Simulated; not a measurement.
# Eu4Ga4Ge4, a composed functional: a self-consistent calculation at fixed positions

Program: an electronic-structure code (development build), plane waves with its own PAW datasets. The cell is a slab in vacuum. It was generated, and needn't be a real material.

## Input

Lengths are in Å, energies in eV and positions fractional. Keys for the starting density, mixing and convergence are left out.

```yaml
crystal:
  lattice:
    - [17.368175, 0.0, 0.0]
    - [-0.001367, -4.108755, 0.0]
    - [0.0, 0.0, 19.72638188]
  atoms:
    - { symbol: Eu, position: [0.018456, 0.435006, 0.56644567] }
    - { symbol: Eu, position: [0.499946, 0.367924, 0.55743072] }
    - { symbol: Eu, position: [0.247354, 0.414113, 0.55833213] }
    - { symbol: Eu, position: [0.770201, 0.487347, 0.56910497] }
    - { symbol: Ga, position: [0.142955, 0.964145, 0.51420786] }
    - { symbol: Ga, position: [0.638911, 0.381318, 0.43089504] }
    - { symbol: Ga, position: [0.34611, 0.925492, 0.48000662] }
    - { symbol: Ga, position: [0.837326, 0.404154, 0.43944472] }
    - { symbol: Ge, position: [0.105378, 0.414532, 0.43302996] }
    - { symbol: Ge, position: [0.614181, 0.918052, 0.50089892] }
    - { symbol: Ge, position: [0.390321, 0.355257, 0.44070653] }
    - { symbol: Ge, position: [0.882933, 0.874181, 0.50207084] }
kpoints:
  mp_grid: { grid: [1, 5, 1], shift: [0.5, 0.5, 0.0] }
magnetization:
  spin_polarized: false
scf:
  occupations: { method: fermi_dirac, width: 0.043 }
  lower_state_search: "off"
hamiltonian:
  pseudopotentials: { kind: paw }
  xc: { exchange: { rpbe: 0.44, b88: 0.56 }, correlation: pbesol }
efield:
  axis: 3
  dipole_correction: true
basis:
  ecutwfc: 420
```

## Result

- Free energy: -67589.2850 eV per cell, -5632.4404 eV per atom (its zero depends on the PAW datasets)
- Energy extrapolated to zero smearing: -67589.0235 eV per cell
- Valence electrons: 176
- k-points at the start of the run: 3
- Spin: not polarised

Electrons near each atom are the smooth valence density's integral over a sphere (radii in Å: Eu 1.40, Ga 1.40, Ge 1.40). The spheres may overlap, only waves up to 11 Å⁻¹ are summed, and the values aren't ionic charges.

| Atom | Electrons |
|---|---|
| Eu 1 | 14.72 |
| Eu 2 | 14.73 |
| Eu 3 | 14.79 |
| Eu 4 | 14.75 |
| Ga 5 | 12.10 |
| Ga 6 | 11.82 |
| Ga 7 | 12.31 |
| Ga 8 | 11.87 |
| Ge 9 | 12.62 |
| Ge 10 | 12.92 |
| Ge 11 | 13.11 |
| Ge 12 | 12.95 |

Long-wave Fourier components of the smooth valence density, as its integral over the cell times exp(-iG·r), in electrons:

| h k l | d, Å | Re | Im |
|---|---|---|---|
| 0 0 1 | 19.726 | -164 | 4.36 |
| 1 0 0 | 17.368 | 1.51 | -0.86 |
| 1 0 1 | 13.036 | -0.31 | 5.20 |
| 1 0 -1 | 13.036 | -1.71 | -2.60 |
| 0 0 2 | 9.863 | 132 | -7.13 |
| 2 0 0 | 8.684 | -5.89 | -1.71 |
| 1 0 2 | 8.577 | -1.68 | -9.29 |
| 1 0 -2 | 8.577 | 1.19 | 4.51 |
| 2 0 1 | 7.948 | 6.44 | 1.95 |
| 2 0 -1 | 7.948 | 4.64 | 0.37 |
| 0 0 3 | 6.575 | -88.3 | 7.79 |
| 2 0 2 | 6.518 | -6.94 | -1.30 |
| 2 0 -2 | 6.518 | -2.24 | 1.78 |
| 1 0 3 | 6.149 | 3.86 | 12.1 |

This state isn't known to be the ground state.
